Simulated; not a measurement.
# TaB2, PBE with spin-orbit coupling: a self-consistent calculation at fixed positions

Program: an electronic-structure code (development build), plane waves with its own PAW datasets. The cell matches entry 1510839 of the Crystallography Open Database, at 1.004 times its volume per atom.

## Input

Lengths are in Å, energies in eV and positions fractional. Keys for the starting density, mixing and convergence are left out.

```yaml
crystal:
  lattice:
    - [3.0635846, 0.0, 0.0]
    - [-1.5317923, 2.65314435, 0.0]
    - [0.0, 0.0, 3.26381888]
  atoms:
    - { symbol: Ta, position: [0.0, 0.0, 0.0] }
    - { symbol: B, position: [0.3333, 0.6667, 0.5] }
    - { symbol: B, position: [0.6666, 0.3333, 0.5] }
kpoints:
  mp_grid: { grid: [7, 7, 6], shift: [0.0, 0.0, 0.0] }
magnetization:
  noncollinear: true
  spin_orbit: true
scf:
  occupations: { method: fermi_dirac }
hamiltonian:
  pseudopotentials: { kind: paw_fr }
  xc: pbe
basis:
  ecutwfc: 420
```

## Result

- Free energy: -10268.5326 eV per cell, -3422.8442 eV per atom (its zero depends on the PAW datasets)
- Energy extrapolated to zero smearing: -10268.5145 eV per cell
- Valence electrons: 19
- k-points at the start of the run: 64
- Spin: spinor wavefunctions, with every site's spin moment under 0.01 μB

Electrons near each atom are the smooth valence density's integral over a sphere (radii in Å: Ta 1.40, B 1.15). The spheres may overlap, only waves up to 11 Å⁻¹ are summed, and the values aren't ionic charges.

| Atom | Electrons |
|---|---|
| Ta 1 | 11.74 |
| B 2 | 3.55 |
| B 3 | 3.55 |

Long-wave Fourier components of the smooth valence density, as its integral over the cell times exp(-iG·r), in electrons:

| h k l | d, Å | Re | Im |
|---|---|---|---|
| 0 0 1 | 3.264 | 4.10 | 0.00 |
| 0 1 0 | 2.653 | 4.44 | 0.00 |
| 1 0 0 | 2.653 | 4.44 | 0.00 |
| 1 -1 0 | 2.653 | 4.44 | 0.00 |
| 0 1 1 | 2.059 | 4.26 | 0.00 |
| 0 1 -1 | 2.059 | 4.26 | 0.00 |
| 1 0 1 | 2.059 | 4.26 | 0.00 |
| 1 0 -1 | 2.059 | 4.26 | 0.00 |
| 1 -1 1 | 2.059 | 4.26 | 0.00 |
| 1 -1 -1 | 2.059 | 4.26 | 0.00 |
| 0 0 2 | 1.632 | 2.41 | 0.00 |
| 1 1 0 | 1.532 | 1.82 | 0.00 |
| 1 -2 0 | 1.532 | 1.82 | 0.00 |
| 2 -1 0 | 1.532 | 1.82 | 0.00 |

This state isn't known to be the ground state.
